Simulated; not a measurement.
# Sn2S2Ni3, r2SCAN +U: a self-consistent calculation at fixed positions

Program: an electronic-structure code (development build), plane waves with its own PAW datasets. The cell is a slab in vacuum. It was generated, and needn't be a real material.

## Input

Lengths are in Å, energies in eV and positions fractional. Keys for the starting density, mixing and convergence are left out.

```yaml
crystal:
  lattice:
    - [5.421905, 0.0, 0.0]
    - [2.600432, -4.896673, 0.0]
    - [0.0, 0.0, 20.15530251]
  atoms:
    - { symbol: Sn, position: [0.555863, 0.53322, 0.42172525] }
    - { symbol: S, position: [0.544326, 0.438929, 0.57827475] }
    - { symbol: S, position: [0.95838, 0.89387, 0.48705689] }
    - { symbol: Sn, position: [0.241816, 0.160137, 0.52552058] }
    - { symbol: Ni, position: [0.739038, 0.647348, 0.5317324], spin: 2.0 }
    - { symbol: Ni, position: [0.546015, 0.042274, 0.42899533], spin: 2.0 }
    - { symbol: Ni, position: [0.067023, 0.52265, 0.42371854], spin: 2.0 }
kpoints:
  mp_grid: { grid: [4, 4, 1], shift: [0.5, 0.5, 0.0] }
magnetization:
  spin_polarized: true
scf:
  occupations: { method: fermi_dirac }
hamiltonian:
  pseudopotentials: { kind: paw }
  xc: r2scan
  hubbard:
    projectors: all-electron-ortho-atomic
    sites: [{ species: Ni, l: d, u: 3.95, j: 0.7 }]
efield:
  axis: 3
  dipole_correction: true
basis:
  ecutwfc: 500
```

## Result

- Free energy: -31419.3232 eV per cell, -4488.4747 eV per atom (its zero depends on the PAW datasets)
- Energy extrapolated to zero smearing: -31419.2735 eV per cell
- Valence electrons: 94
- k-points at the start of the run: 8
- Spin: collinear
- Total spin moment of the cell: about 2.3 μB

Electrons near each atom are the smooth valence density's integral over a sphere (radii in Å: Sn 1.40, S 1.32, Ni 1.38). The spheres may overlap, only waves up to 11 Å⁻¹ are summed, and the values aren't ionic charges. The spin moments are the program's own, from other spheres that don't overlap.

| Atom | Electrons | Spin moment, μB |
|---|---|---|
| Sn 1 | 12.15 | -0.04 |
| S 2 | 5.22 | 0.01 |
| S 3 | 5.41 | -0.02 |
| Sn 4 | 12.14 | -0.02 |
| Ni 5 | 17.72 | 0.62 |
| Ni 6 | 17.48 | 0.90 |
| Ni 7 | 17.45 | 0.91 |

Long-wave Fourier components of the smooth valence density, as its integral over the cell times exp(-iG·r), in electrons:

| h k l | d, Å | Re | Im |
|---|---|---|---|
| 0 0 1 | 20.155 | -86.3 | -14.3 |
| 0 0 2 | 10.078 | 65.5 | 24.1 |
| 0 0 3 | 6.718 | -37.5 | -26.3 |
| 0 0 4 | 5.039 | 9.59 | 20.4 |
| 0 1 0 | 4.897 | -15.6 | 4.92 |
| 1 0 0 | 4.788 | -11.6 | 9.15 |
| 0 1 1 | 4.758 | 13.6 | -2.37 |
| 0 1 -1 | 4.758 | 13.1 | -7.33 |
| 1 1 0 | 4.698 | -31.5 | -1.64 |
| 1 0 1 | 4.659 | 8.68 | -6.37 |
| 1 0 -1 | 4.659 | 11.1 | -10.9 |
| 1 1 1 | 4.575 | 37.7 | 8.19 |
| 1 1 -1 | 4.575 | 22.0 | -3.25 |
| 0 1 2 | 4.404 | -7.45 | 0.79 |

A later search on this cell and these settings reached a state 2.2 meV per atom lower, so the state above isn't the ground state.
